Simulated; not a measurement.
# SbMgCu, r2SCAN0: a self-consistent calculation at fixed positions

Program: an electronic-structure code (development build), plane waves with its own PAW datasets. The cell is strained, with displaced atoms. It was generated, and needn't be a real material.

## Input

Lengths are in Å, energies in eV and positions fractional. Keys for the starting density, mixing and convergence are left out.

```yaml
crystal:
  lattice:
    - [-0.003017, 3.013102, 3.080587]
    - [3.039584, -0.041255, 3.118826]
    - [2.993926, 3.005681, 0.004404]
  atoms:
    - { symbol: Sb, position: [0.029346, 0.017012, 0.063218] }
    - { symbol: Mg, position: [0.503743, 0.455822, 0.559171] }
    - { symbol: Cu, position: [0.314322, 0.30428, 0.152375], spin: 1.0 }
kpoints:
  mp_grid: { grid: [3, 3, 3], shift: [0, 0, 0] }
magnetization:
  spin_polarized: true
scf:
  occupations: { method: fermi_dirac }
hamiltonian:
  pseudopotentials: { kind: paw }
  xc: r2scan0
basis:
  ecutwfc: 500
```

## Result

The hybrid ran on the mesh above. Its free energy and density were then corrected to a 5×5×5 mesh, by adding the change that an r2SCAN run showed between the two meshes.

- Free energy: -15054.2936 eV per cell, -5018.0979 eV per atom (its zero depends on the PAW datasets)
- Valence electrons: 44
- k-points at the start of the run: 14
- Spin: collinear, with every site's spin moment under 0.01 μB

Electrons near each atom are the smooth valence density's integral over a sphere (radii in Å: Sb 1.40, Mg 1.40, Cu 1.40). The spheres may overlap, only waves up to 11 Å⁻¹ are summed, and the values aren't ionic charges.

| Atom | Electrons |
|---|---|
| Sb 1 | 13.44 |
| Mg 2 | 9.25 |
| Cu 3 | 19.00 |

Long-wave Fourier components of the smooth valence density, as the integral over the cell of the density times exp(-iG·r), in electrons:

| h k l | d, Å | Re | Im |
|---|---|---|---|
| 0 1 0 | 3.568 | -2.40 | -18.0 |
| 1 0 0 | 3.509 | -3.77 | -16.0 |
| 1 1 1 | 3.504 | 2.33 | 9.90 |
| 0 0 1 | 3.497 | 11.3 | -13.8 |
| 1 1 0 | 3.097 | 4.80 | 9.32 |
| 1 0 1 | 3.030 | -0.36 | -10.8 |
| 0 1 1 | 3.018 | 0.72 | -8.98 |
| 0 1 -1 | 2.178 | 17.9 | -4.45 |
| 1 2 1 | 2.176 | 21.3 | -9.11 |
| 1 -1 0 | 2.155 | 24.1 | -3.05 |
| 2 1 1 | 2.154 | 20.4 | -11.8 |
| 1 0 -1 | 2.147 | 18.0 | -6.89 |
| 1 1 2 | 2.121 | 18.7 | -2.69 |
| 1 2 0 | 1.875 | 9.75 | 0.09 |

This state isn't known to be the ground state.
